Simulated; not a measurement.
# Cr2S2, r2SCAN +U with spin-orbit coupling: a self-consistent calculation at fixed positions

Program: an electronic-structure code (development build), plane waves with its own PAW datasets. The cell is a known structure type with other elements put in, at an estimated volume. It was generated, and needn't be a real material.

## Input

Lengths are in Å, energies in eV and positions fractional. Keys for the starting density, mixing and convergence are left out.

```yaml
crystal:
  lattice:
    - [3.523639, 0.0, 0.0]
    - [-1.761819, 3.051563, 0.0]
    - [0.0, 0.0, 5.756998]
  atoms:
    - { symbol: Cr, position: [0.0, 0.0, 0.0], spin: 3, spin_axis: [1.0, 0.0, 0.0] }
    - { symbol: Cr, position: [0.0, 0.0, 0.5], spin: 3, spin_axis: [1.0, 0.0, 0.0] }
    - { symbol: S, position: [0.33333, 0.66667, 0.25] }
    - { symbol: S, position: [0.66666, 0.33333, 0.75] }
kpoints:
  mp_grid: { grid: [6, 6, 3], shift: [0.0, 0.0, 0.0] }
magnetization:
  noncollinear: true
  spin_orbit: true
scf:
  occupations: { method: fermi_dirac }
hamiltonian:
  pseudopotentials: { kind: paw_fr }
  xc: r2scan
  hubbard:
    projectors: all-electron-ortho-atomic
    sites: [{ species: Cr, l: d, u_eff: 3.25 }]
basis:
  ecutwfc: 500
```

## Result

- Free energy: -8575.0200 eV per cell, -2143.7550 eV per atom (its zero depends on the PAW datasets)
- Energy extrapolated to zero smearing: -8575.0056 eV per cell
- Valence electrons: 40
- k-points at the start of the run: 26
- Spin: spinor wavefunctions
- Total spin moment of the cell: about (8.0, 0.0, 0.0) μB

Electrons near each atom are the smooth valence density's integral over a sphere (radii in Å: Cr 1.40, S 1.32). The spheres may overlap, only waves up to 11 Å⁻¹ are summed, and the values aren't ionic charges. The spin moments are the program's own, under a smooth weight round each atom that overlaps its neighbours', so an atom can show some of a neighbour's spin and they needn't add up to the total.

| Atom | Electrons | Spin moment (x, y, z), μB |
|---|---|---|
| Cr 1 | 13.30 | 3.53, 0.00, 0.00 |
| Cr 2 | 13.30 | 3.53, 0.00, 0.00 |
| S 3 | 5.59 | 0.02, 0.00, 0.00 |
| S 4 | 5.59 | 0.02, 0.00, 0.00 |

Eigenvalues of the Hubbard occupation matrices (spin and orbital together):

- Cr 1 3d: 0.03 0.03 0.04 0.13 0.13 0.75 0.75 0.98 0.98 0.99
- Cr 2 3d: 0.03 0.03 0.04 0.13 0.13 0.75 0.75 0.98 0.98 0.99

Long-wave Fourier components of the smooth valence density, as its integral over the cell times exp(-iG·r), in electrons:

| h k l | d, Å | Re | Im |
|---|---|---|---|
| 0 1 0 | 3.052 | 16.3 | 0.00 |
| 1 0 0 | 3.052 | 16.3 | 0.00 |
| 1 -1 0 | 3.052 | 16.3 | 0.00 |
| 0 0 2 | 2.878 | 13.4 | 0.00 |
| 0 1 1 | 2.696 | 3.76 | 0.00 |
| 0 1 -1 | 2.696 | -3.76 | 0.00 |
| 1 0 1 | 2.696 | -3.76 | 0.00 |
| 1 0 -1 | 2.696 | 3.76 | 0.00 |
| 1 -1 1 | 2.696 | 3.76 | 0.00 |
| 1 -1 -1 | 2.696 | -3.76 | 0.00 |
| 0 1 2 | 2.094 | 15.1 | 0.00 |
| 0 1 -2 | 2.094 | 15.1 | 0.00 |
| 1 0 2 | 2.094 | 15.1 | 0.00 |
| 1 0 -2 | 2.094 | 15.1 | 0.00 |

This state isn't known to be the ground state.
